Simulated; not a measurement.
# Ca3Al7Pd2, a composed functional: a self-consistent calculation at fixed positions

Program: an electronic-structure code (development build), plane waves with its own PAW datasets. The cell is a known structure type with other elements put in, at an estimated volume. It was generated, and needn't be a real material.

## Input

Lengths are in Å, energies in eV and positions fractional. Keys for the starting density, mixing and convergence are left out.

```yaml
crystal:
  lattice:
    - [2.765686, 4.790303, 0.0]
    - [-2.765686, 4.790303, 0.0]
    - [0.0, -3.193535, 8.797907]
  atoms:
    - { symbol: Ca, position: [0.1429, 0.1429, 0.4287] }
    - { symbol: Ca, position: [0.8571, 0.8571, 0.5713] }
    - { symbol: Al, position: [0.581, 0.581, 0.254] }
    - { symbol: Al, position: [0.092, 0.581, 0.254] }
    - { symbol: Al, position: [0.581, 0.092, 0.254] }
    - { symbol: Al, position: [0.908, 0.419, 0.746] }
    - { symbol: Al, position: [0.419, 0.419, 0.746] }
    - { symbol: Al, position: [0.419, 0.908, 0.746] }
    - { symbol: Al, position: [0.5, 0.5, 0.5] }
    - { symbol: Ca, position: [0.0, 0.0, 0.0] }
    - { symbol: Pd, position: [0.3356, 0.3356, 0.0068] }
    - { symbol: Pd, position: [0.6644, 0.6644, 0.9932] }
kpoints:
  mp_grid: { grid: [4, 4, 2], shift: [0.0, 0.0, 0.0] }
magnetization:
  spin_polarized: false
scf:
  occupations: { method: fermi_dirac }
  lower_state_search: "off"
hamiltonian:
  pseudopotentials: { kind: paw }
  xc: { exchange: rpw86, correlation: pbe }
basis:
  ecutwfc: 420
```

## Result

- Free energy: -23386.3220 eV per cell, -1948.8602 eV per atom (its zero depends on the PAW datasets)
- Energy extrapolated to zero smearing: -23386.2181 eV per cell
- Valence electrons: 87
- k-points at the start of the run: 14
- Spin: not polarised

Electrons near each atom are the smooth valence density's integral over a sphere (radii in Å: Ca 1.40, Al 1.40, Pd 1.40). The spheres may overlap, only waves up to 11 Å⁻¹ are summed, and the values aren't ionic charges.

| Atom | Electrons |
|---|---|
| Ca 1 | 8.59 |
| Ca 2 | 8.59 |
| Al 3 | 2.17 |
| Al 4 | 2.16 |
| Al 5 | 2.16 |
| Al 6 | 2.16 |
| Al 7 | 2.17 |
| Al 8 | 2.16 |
| Al 9 | 2.26 |
| Ca 10 | 8.42 |
| Pd 11 | 17.29 |
| Pd 12 | 17.29 |

Long-wave Fourier components of the smooth valence density, as its integral over the cell times exp(-iG·r), in electrons:

| h k l | d, Å | Re | Im |
|---|---|---|---|
| 0 0 1 | 8.798 | 23.8 | 0.00 |
| 0 1 0 | 4.713 | -2.92 | 0.00 |
| 1 0 0 | 4.713 | -2.92 | 0.00 |
| 1 1 -1 | 4.713 | -2.90 | 0.00 |
| 0 1 -1 | 4.503 | -9.65 | 0.00 |
| 1 0 -1 | 4.503 | -9.65 | 0.00 |
| 1 1 0 | 4.503 | -9.64 | 0.00 |
| 0 0 2 | 4.399 | 38.4 | 0.00 |
| 0 1 1 | 3.877 | -18.4 | 0.00 |
| 1 0 1 | 3.877 | -18.4 | 0.00 |
| 1 1 -2 | 3.877 | -18.4 | 0.00 |
| 0 1 -2 | 3.547 | -7.11 | 0.00 |
| 1 0 -2 | 3.547 | -7.11 | 0.00 |
| 1 1 1 | 3.547 | -7.13 | 0.00 |

This state isn't known to be the ground state.
